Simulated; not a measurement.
# Pr2Cs2K2S6, PBE: a self-consistent calculation at fixed positions

Program: an electronic-structure code (development build), plane waves with its own PAW datasets. The cell is a known structure type with other elements put in, then strained and with its atoms displaced. It was generated, and needn't be a real material.

## Input

Lengths are in Å, energies in eV and positions fractional. Keys for the starting density, mixing and convergence are left out.

```yaml
crystal:
  lattice:
    - [4.61396, -0.00422, -0.100836]
    - [2.314608, -7.943323, -0.022071]
    - [0.262716, 0.040856, -11.437193]
  atoms:
    - { symbol: Pr, position: [0.991859, 0.000974, 0.007776] }
    - { symbol: Pr, position: [0.969481, 0.025411, 0.51046] }
    - { symbol: Cs, position: [0.775639, 0.492904, 0.746813] }
    - { symbol: Cs, position: [0.309386, 0.456267, 0.252302] }
    - { symbol: K, position: [0.453265, 0.086055, 0.765114] }
    - { symbol: K, position: [0.485836, 0.930591, 0.247148] }
    - { symbol: S, position: [0.101021, 0.876411, 0.763443] }
    - { symbol: S, position: [0.967678, 0.11884, 0.257942] }
    - { symbol: S, position: [0.408954, 0.231444, 0.955144] }
    - { symbol: S, position: [0.613322, 0.731114, 0.470342] }
    - { symbol: S, position: [0.611188, 0.769034, 0.044484] }
    - { symbol: S, position: [0.359892, 0.244977, 0.589303] }
kpoints:
  mp_grid: { grid: [4, 3, 2], shift: [0.5, 0.5, 0.5] }
magnetization:
  spin_polarized: false
scf:
  occupations: { method: fermi_dirac }
  lower_state_search: "off"
hamiltonian:
  pseudopotentials: { kind: paw }
  xc: pbe
basis:
  ecutwfc: 420
```

## Result

- Free energy: -33708.9270 eV per cell, -2809.0773 eV per atom (its zero depends on the PAW datasets)
- Energy extrapolated to zero smearing: -33708.5106 eV per cell
- Valence electrons: 98
- k-points at the start of the run: 12
- Spin: not polarised

Electrons near each atom are the smooth valence density's integral over a sphere (radii in Å: Pr 1.40, Cs 1.40, K 1.40, S 1.32). The spheres may overlap, only waves up to 11 Å⁻¹ are summed, and the values aren't ionic charges.

| Atom | Electrons |
|---|---|
| Pr 1 | 10.24 |
| Pr 2 | 10.19 |
| Cs 3 | 6.68 |
| Cs 4 | 6.68 |
| K 5 | 8.24 |
| K 6 | 8.09 |
| S 7 | 5.21 |
| S 8 | 5.33 |
| S 9 | 5.25 |
| S 10 | 5.08 |
| S 11 | 5.20 |
| S 12 | 5.29 |

Long-wave Fourier components of the smooth valence density, as its integral over the cell times exp(-iG·r), in electrons:

| h k l | d, Å | Re | Im |
|---|---|---|---|
| 0 0 1 | 11.428 | 1.42 | 2.20 |
| 0 1 0 | 7.941 | 30.4 | -4.79 |
| 0 1 -1 | 6.543 | -2.14 | 1.48 |
| 0 1 1 | 6.499 | 8.01 | 0.67 |
| 0 0 2 | 5.714 | -2.53 | -2.46 |
| 0 1 -2 | 4.654 | 10.4 | 3.49 |
| 0 1 2 | 4.622 | 9.18 | 2.56 |
| 1 1 0 | 4.430 | 0.49 | -3.15 |
| 1 0 0 | 4.425 | -2.92 | -1.96 |
| 1 0 1 | 4.191 | -3.04 | 0.28 |
| 1 1 1 | 4.189 | -2.18 | -0.33 |
| 1 1 -1 | 4.075 | 0.47 | 4.09 |
| 1 0 -1 | 4.065 | -0.12 | -2.30 |
| 0 2 0 | 3.970 | 15.6 | -1.54 |

This state isn't known to be the ground state.
